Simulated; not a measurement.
# I2Na2F2, r2SCAN: a self-consistent calculation at fixed positions

Program: an electronic-structure code (development build), plane waves with its own PAW datasets. The cell is a known structure type with other elements put in, then strained and with its atoms displaced. It was generated, and needn't be a real material.

## Input

Lengths are in Å, energies in eV and positions fractional. Keys for the starting density, mixing and convergence are left out.

```yaml
crystal:
  lattice:
    - [3.900466, 0.01494, 0.008357]
    - [0.01494, 3.888117, -0.004369]
    - [0.019177, -0.010026, 9.004885]
  atoms:
    - { symbol: I, position: [0.282228, 0.359578, 0.665217] }
    - { symbol: I, position: [0.695641, 0.691195, 0.333505] }
    - { symbol: Na, position: [0.237528, 0.235971, 0.226588] }
    - { symbol: Na, position: [0.755242, 0.760963, 0.770391] }
    - { symbol: F, position: [0.718061, 0.229304, 0.000978] }
    - { symbol: F, position: [0.257254, 0.783636, 0.97577] }
kpoints:
  mp_grid: { grid: [5, 5, 2], shift: [0.5, 0.5, 0.0] }
magnetization:
  spin_polarized: false
scf:
  occupations: { method: fermi_dirac }
  lower_state_search: "off"
hamiltonian:
  pseudopotentials: { kind: paw }
  xc: r2scan
basis:
  ecutwfc: 500
```

## Result

- Free energy: -19652.4934 eV per cell, -3275.4156 eV per atom (its zero depends on the PAW datasets)
- Energy extrapolated to zero smearing: -19652.3468 eV per cell
- Valence electrons: 66
- k-points at the start of the run: 26
- Spin: not polarised

Electrons near each atom are the smooth valence density's integral over a sphere (radii in Å: I 1.40, Na 1.40, F 0.96). The spheres may overlap, only waves up to 11 Å⁻¹ are summed, and the values aren't ionic charges.

| Atom | Electrons |
|---|---|
| I 1 | 15.08 |
| I 2 | 15.09 |
| Na 3 | 8.32 |
| Na 4 | 8.38 |
| F 5 | 6.51 |
| F 6 | 6.51 |

Long-wave Fourier components of the smooth valence density, as its integral over the cell times exp(-iG·r), in electrons:

| h k l | d, Å | Re | Im |
|---|---|---|---|
| 0 0 1 | 9.005 | 0.11 | 0.96 |
| 0 0 2 | 4.502 | -14.9 | 1.47 |
| 1 0 0 | 3.900 | -7.26 | -0.52 |
| 0 1 0 | 3.888 | -8.97 | 1.91 |
| 1 0 1 | 3.585 | 7.88 | 1.13 |
| 1 0 -1 | 3.574 | -4.33 | -0.89 |
| 0 1 -1 | 3.572 | 5.89 | 1.51 |
| 0 1 1 | 3.567 | 10.0 | -3.80 |
| 0 0 3 | 3.002 | 25.5 | 2.42 |
| 1 0 2 | 2.954 | -17.9 | -1.18 |
| 0 1 -2 | 2.946 | 25.7 | -4.03 |
| 1 0 -2 | 2.942 | 19.2 | 1.41 |
| 0 1 2 | 2.939 | -14.3 | 1.41 |
| 1 1 0 | 2.764 | -15.6 | 1.11 |

This state isn't known to be the ground state.
